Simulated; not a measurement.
# Au8Sb15Be, r2SCAN: a self-consistent calculation at fixed positions

Program: an electronic-structure code (development build), plane waves with its own PAW datasets. The cell is a crystal's, with a point defect. It was generated, and needn't be a real material.

## Input

Lengths are in Å, energies in eV and positions fractional. Keys for the starting density, mixing and convergence are left out.

```yaml
crystal:
  lattice:
    - [0.019834, 6.627731, 6.710729]
    - [9.988943, 0.00304, 3.382075]
    - [6.628927, -0.017849, -6.673046]
  atoms:
    - { symbol: Au, position: [0.996459, 0.007178, 0.99112] }
    - { symbol: Au, position: [0.516221, 0.98728, 0.014026] }
    - { symbol: Au, position: [0.027733, 0.979561, 0.526426] }
    - { symbol: Au, position: [0.014296, 0.483045, 0.267279] }
    - { symbol: Au, position: [0.479437, 0.016596, 0.483001] }
    - { symbol: Au, position: [0.514034, 0.505494, 0.262939] }
    - { symbol: Au, position: [0.984119, 0.50374, 0.733173] }
    - { symbol: Au, position: [0.489195, 0.506883, 0.7477] }
    - { symbol: Sb, position: [0.243463, 0.1311, 0.061832] }
    - { symbol: Sb, position: [0.769197, 0.121615, 0.068394] }
    - { symbol: Be, position: [0.270231, 0.109532, 0.58682] }
    - { symbol: Sb, position: [0.231992, 0.643624, 0.296613] }
    - { symbol: Sb, position: [0.754602, 0.130487, 0.555934] }
    - { symbol: Sb, position: [0.748622, 0.626939, 0.299993] }
    - { symbol: Sb, position: [0.253779, 0.617423, 0.803437] }
    - { symbol: Sb, position: [0.742353, 0.634145, 0.810992] }
    - { symbol: Sb, position: [0.737958, 0.377778, 0.17644] }
    - { symbol: Sb, position: [0.258588, 0.365267, 0.207934] }
    - { symbol: Sb, position: [0.74263, 0.367241, 0.683043] }
    - { symbol: Sb, position: [0.784834, 0.847858, 0.446072] }
    - { symbol: Sb, position: [0.251101, 0.387294, 0.675882] }
    - { symbol: Sb, position: [0.247237, 0.891285, 0.430431] }
    - { symbol: Sb, position: [0.770143, 0.866756, 0.952223] }
    - { symbol: Sb, position: [0.265684, 0.886589, 0.932586] }
kpoints:
  mp_grid: { grid: [3, 3, 3], shift: [0.5, 0.0, 0.5] }
magnetization:
  spin_polarized: false
scf:
  occupations: { method: gaussian, width: 0.0876 }
  lower_state_search: "off"
hamiltonian:
  pseudopotentials: { kind: paw }
  xc: r2scan
basis:
  ecutwfc: 500
```

## Result

- Free energy: -202882.1237 eV per cell, -8453.4218 eV per atom (its zero depends on the PAW datasets)
- Energy extrapolated to zero smearing: -202882.1066 eV per cell
- Valence electrons: 379
- k-points at the start of the run: 14
- Spin: not polarised

Electrons near each atom are the smooth valence density's integral over a sphere (radii in Å: Au 1.40, Sb 1.40, Be 1.31). The spheres may overlap, only waves up to 11 Å⁻¹ are summed, and the values aren't ionic charges.

| Atom | Electrons |
|---|---|
| Au 1 | 18.02 |
| Au 2 | 17.95 |
| Au 3 | 17.95 |
| Au 4 | 17.94 |
| Au 5 | 17.93 |
| Au 6 | 17.96 |
| Au 7 | 17.95 |
| Au 8 | 18.00 |
| Sb 9 | 13.04 |
| Sb 10 | 13.05 |
| Be 11 | 1.19 |
| Sb 12 | 13.05 |
| Sb 13 | 13.02 |
| Sb 14 | 13.11 |
| Sb 15 | 13.10 |
| Sb 16 | 13.00 |
| Sb 17 | 13.03 |
| Sb 18 | 13.04 |
| Sb 19 | 13.08 |
| Sb 20 | 13.09 |
| Sb 21 | 13.04 |
| Sb 22 | 13.07 |
| Sb 23 | 13.04 |
| Sb 24 | 13.06 |

Long-wave Fourier components of the smooth valence density, as the integral over the cell of the density times exp(-iG·r), in electrons:

| h k l | d, Å | Re | Im |
|---|---|---|---|
| 1 0 -1 | 8.057 | 0.75 | -4.57 |
| 0 1 1 | 8.003 | 9.33 | -10.4 |
| 1 1 0 | 7.709 | 10.3 | 3.68 |
| 0 1 0 | 7.691 | -8.08 | 10.4 |
| 1 0 0 | 6.613 | 3.68 | 8.70 |
| 1 -1 -1 | 6.090 | 14.9 | 6.58 |
| 0 0 1 | 6.086 | 4.98 | -6.34 |
| 1 1 -1 | 5.153 | -0.70 | -19.5 |
| 0 2 1 | 5.127 | -2.04 | -6.00 |
| 1 2 0 | 4.735 | 10.1 | -5.49 |
| 1 -1 -2 | 4.703 | -10.8 | -7.52 |
| 2 1 -1 | 4.524 | -15.1 | 2.89 |
| 1 2 1 | 4.496 | -5.23 | 5.50 |
| 2 0 -1 | 4.493 | -1.61 | -5.13 |

This state isn't known to be the ground state.
